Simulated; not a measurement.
# Eu2Nb2O6, LDA: a self-consistent calculation at fixed positions

Program: an electronic-structure code (development build), plane waves with its own PAW datasets. The cell is strained, with displaced atoms. It was generated, and needn't be a real material.

## Input

Lengths are in Å, energies in eV and positions fractional. Keys for the starting density, mixing and convergence are left out.

```yaml
crystal:
  lattice:
    - [-0.008996, 5.772107, 0.013166]
    - [5.694275, -0.008996, 0.008986]
    - [2.836278, 2.872236, -4.013288]
  atoms:
    - { symbol: Eu, position: [0.74796, 0.259196, 0.486446] }
    - { symbol: Eu, position: [0.25279, 0.747902, 0.500065] }
    - { symbol: Nb, position: [0.000568, 0.996704, 0.991865] }
    - { symbol: Nb, position: [0.500772, 0.500901, 0.012554] }
    - { symbol: O, position: [0.730754, 0.238987, 0.998986] }
    - { symbol: O, position: [0.235228, 0.252412, 0.015261] }
    - { symbol: O, position: [0.273192, 0.773316, 0.9868] }
    - { symbol: O, position: [0.759729, 0.724835, 0.007909] }
    - { symbol: O, position: [0.245094, 0.258784, 0.505188] }
    - { symbol: O, position: [0.745091, 0.744108, 0.508911] }
kpoints:
  mp_grid: { grid: [4, 4, 5], shift: [0.0, 0.0, 0.5] }
magnetization:
  spin_polarized: false
scf:
  occupations: { method: gaussian, width: 0.0486 }
  lower_state_search: "off"
hamiltonian:
  pseudopotentials: { kind: paw }
  xc: lda
basis:
  ecutwfc: 420
```

## Result

- Free energy: -29347.6285 eV per cell, -2934.7629 eV per atom (its zero depends on the PAW datasets)
- Energy extrapolated to zero smearing: -29347.5410 eV per cell
- Valence electrons: 96
- k-points at the start of the run: 42
- Spin: not polarised

Electrons near each atom are the smooth valence density's integral over a sphere (radii in Å: Eu 1.40, Nb 1.40, O 0.95). The spheres may overlap, only waves up to 11 Å⁻¹ are summed, and the values aren't ionic charges.

| Atom | Electrons |
|---|---|
| Eu 1 | 14.71 |
| Eu 2 | 14.71 |
| Nb 3 | 11.98 |
| Nb 4 | 12.16 |
| O 5 | 5.69 |
| O 6 | 5.67 |
| O 7 | 5.70 |
| O 8 | 5.75 |
| O 9 | 5.75 |
| O 10 | 5.68 |

Long-wave Fourier components of the smooth valence density, as its integral over the cell times exp(-iG·r), in electrons:

| h k l | d, Å | Re | Im |
|---|---|---|---|
| 1 0 0 | 4.701 | -1.00 | 0.04 |
| 1 0 1 | 4.680 | 0.97 | 1.19 |
| 0 1 0 | 4.655 | -1.19 | 0.15 |
| 0 1 1 | 4.642 | -0.24 | 1.40 |
| 1 -1 0 | 4.060 | 3.64 | -1.12 |
| 1 1 1 | 4.047 | 3.51 | -1.06 |
| 0 0 1 | 4.024 | 3.74 | -1.10 |
| 2 0 1 | 2.886 | 23.1 | 0.75 |
| 1 1 0 | 2.862 | 22.4 | -1.81 |
| 1 -1 -1 | 2.860 | 22.5 | -0.82 |
| 1 -1 1 | 2.857 | 22.4 | -0.85 |
| 0 2 1 | 2.847 | 22.8 | -0.88 |
| 1 1 2 | 2.846 | 22.2 | 2.22 |
| 2 -1 0 | 2.457 | 4.45 | -0.14 |

This state isn't known to be the ground state.
